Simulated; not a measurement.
# O2Sb4Ba4Ag4, a composed functional: a self-consistent calculation at fixed positions

Program: an electronic-structure code (development build), plane waves with its own PAW datasets. The cell is a known structure type with other elements put in, at an estimated volume, with no exact symmetry. It was generated, and needn't be a real material.

## Input

Lengths are in Å, energies in eV and positions fractional. Keys for the starting density, mixing and convergence are left out.

```yaml
crystal:
  lattice:
    - [5.01996969, 0.11464972, 0.14589531]
    - [-2.41069465, 4.04551403, -0.10443185]
    - [0.62075276, -0.15468052, 20.08399046]
  atoms:
    - { symbol: O, position: [0.371016, 0.684374, 0.746386] }
    - { symbol: O, position: [0.652765, 0.327977, 0.242699] }
    - { symbol: Sb, position: [0.310535, 0.674934, 0.385908] }
    - { symbol: Sb, position: [0.693951, 0.353254, 0.878664] }
    - { symbol: Sb, position: [0.315135, 0.62907, 0.109343] }
    - { symbol: Sb, position: [0.642072, 0.348124, 0.612191] }
    - { symbol: Ba, position: [0.993958, 0.939029, 0.240098] }
    - { symbol: Ba, position: [0.971456, 0.93344, 0.76064] }
    - { symbol: Ba, position: [0.956316, 0.000731, 0.003884] }
    - { symbol: Ba, position: [0.990662, 0.926043, 0.5145] }
    - { symbol: Ag, position: [0.360972, 0.692815, 0.641757] }
    - { symbol: Ag, position: [0.660637, 0.345287, 0.147896] }
    - { symbol: Ag, position: [0.375872, 0.734347, 0.846573] }
    - { symbol: Ag, position: [0.612479, 0.281393, 0.35488] }
kpoints:
  mp_grid: { grid: [4, 5, 1], shift: [0.5, 0.0, 0.0] }
magnetization:
  spin_polarized: false
scf:
  occupations: { method: fermi_dirac }
  lower_state_search: "off"
hamiltonian:
  pseudopotentials: { kind: paw }
  xc:
    exchange: { pbe: { weight: 1.0, kappa: 0.593, mu: 0.1675 } }
    correlation: pbe
basis:
  ecutwfc: 420
```

## Result

- Free energy: -80628.9482 eV per cell, -5759.2106 eV per atom (its zero depends on the PAW datasets)
- Energy extrapolated to zero smearing: -80628.7937 eV per cell
- Valence electrons: 188
- k-points at the start of the run: 10
- Spin: not polarised

Electrons near each atom are the smooth valence density's integral over a sphere (radii in Å: O 0.95, Sb 1.40, Ba 1.40, Ag 1.40). The spheres may overlap, only waves up to 11 Å⁻¹ are summed, and the values aren't ionic charges.

| Atom | Electrons |
|---|---|
| O 1 | 5.58 |
| O 2 | 5.62 |
| Sb 3 | 13.07 |
| Sb 4 | 13.12 |
| Sb 5 | 13.11 |
| Sb 6 | 13.16 |
| Ba 7 | 7.38 |
| Ba 8 | 7.38 |
| Ba 9 | 7.34 |
| Ba 10 | 7.36 |
| Ag 11 | 18.12 |
| Ag 12 | 18.30 |
| Ag 13 | 18.22 |
| Ag 14 | 18.04 |

Long-wave Fourier components of the smooth valence density, as its integral over the cell times exp(-iG·r), in electrons:

| h k l | d, Å | Re | Im |
|---|---|---|---|
| 0 0 1 | 20.055 | -0.23 | 1.48 |
| 0 0 2 | 10.028 | -24.1 | -3.05 |
| 0 0 3 | 6.685 | -5.63 | -0.67 |
| 0 0 4 | 5.014 | -65.5 | -8.70 |
| 1 0 0 | 4.368 | -45.1 | 2.57 |
| 1 0 1 | 4.307 | 22.1 | 2.48 |
| 1 0 -1 | 4.230 | -12.2 | 8.14 |
| 1 -1 0 | 4.186 | -35.1 | -7.32 |
| 1 -1 1 | 4.147 | -24.7 | 3.63 |
| 0 1 0 | 4.099 | -28.6 | 8.62 |
| 1 0 2 | 4.070 | 14.4 | -2.80 |
| 1 -1 -1 | 4.050 | 26.8 | 4.88 |
| 0 1 -1 | 4.030 | 29.4 | -5.55 |
| 0 0 5 | 4.011 | 12.1 | -0.92 |

This state isn't known to be the ground state.
